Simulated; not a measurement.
# Co2O4, LDA: a self-consistent calculation at fixed positions

Program: an electronic-structure code (development build), plane waves with its own PAW datasets. The cell is a known structure type with other elements put in, at an estimated volume. It was generated, and needn't be a real material.

## Input

Lengths are in Å, energies in eV and positions fractional. Keys for the starting density, mixing and convergence are left out.

```yaml
crystal:
  lattice:
    - [4.38013232, 0.0, 0.0]
    - [0.0, 4.38013232, 0.0]
    - [0.0, 0.0, 2.87928733]
  atoms:
    - { symbol: Co, position: [0.0, 0.0, 0.0], spin: 5.0 }
    - { symbol: Co, position: [0.5, 0.5, 0.5], spin: 5.0 }
    - { symbol: O, position: [0.304, 0.304, 0.0] }
    - { symbol: O, position: [0.696, 0.696, 0.0] }
    - { symbol: O, position: [0.804, 0.196, 0.5] }
    - { symbol: O, position: [0.196, 0.804, 0.5] }
kpoints:
  mp_grid: { grid: [4, 4, 6], shift: [0.0, 0.0, 0.0] }
magnetization:
  spin_polarized: true
scf:
  occupations: { method: fermi_dirac, width: 0.0905 }
hamiltonian:
  pseudopotentials: { kind: paw }
  xc: lda
basis:
  ecutwfc: 420
```

## Result

- Free energy: -12342.2659 eV per cell, -2057.0443 eV per atom (its zero depends on the PAW datasets)
- Energy extrapolated to zero smearing: -12342.2067 eV per cell
- Valence electrons: 58
- k-points at the start of the run: 24
- Spin: collinear
- Total spin moment of the cell: about 1.7 μB

Electrons near each atom are the smooth valence density's integral over a sphere (radii in Å: Co 1.39, O 0.95). The spheres may overlap, only waves up to 11 Å⁻¹ are summed, and the values aren't ionic charges. The spin moments are the program's own, from other spheres that don't overlap.

| Atom | Electrons | Spin moment, μB |
|---|---|---|
| Co 1 | 17.98 | 0.53 |
| Co 2 | 17.98 | 0.53 |
| O 3 | 5.59 | 0.13 |
| O 4 | 5.59 | 0.13 |
| O 5 | 5.59 | 0.13 |
| O 6 | 5.59 | 0.13 |

Long-wave Fourier components of the smooth valence density, as the integral over the cell of the density times exp(-iG·r), in electrons:

| h k l | d, Å | Re | Im |
|---|---|---|---|
| 1 1 0 | 3.097 | 27.0 | 0.00 |
| 1 -1 0 | 3.097 | 27.0 | 0.00 |
| 0 1 1 | 2.406 | 16.9 | 0.00 |
| 0 1 -1 | 2.406 | 16.9 | 0.00 |
| 1 0 1 | 2.406 | 16.9 | 0.00 |
| 1 0 -1 | 2.406 | 16.9 | 0.00 |
| 0 2 0 | 2.190 | 10.2 | 0.00 |
| 2 0 0 | 2.190 | 10.2 | 0.00 |
| 1 1 1 | 2.109 | -11.2 | 0.00 |
| 1 1 -1 | 2.109 | -11.2 | 0.00 |
| 1 -1 1 | 2.109 | 11.2 | 0.00 |
| 1 -1 -1 | 2.109 | 11.2 | 0.00 |
| 1 2 0 | 1.959 | 6.84 | 0.00 |
| 1 -2 0 | 1.959 | -6.84 | 0.00 |

This state isn't known to be the ground state.
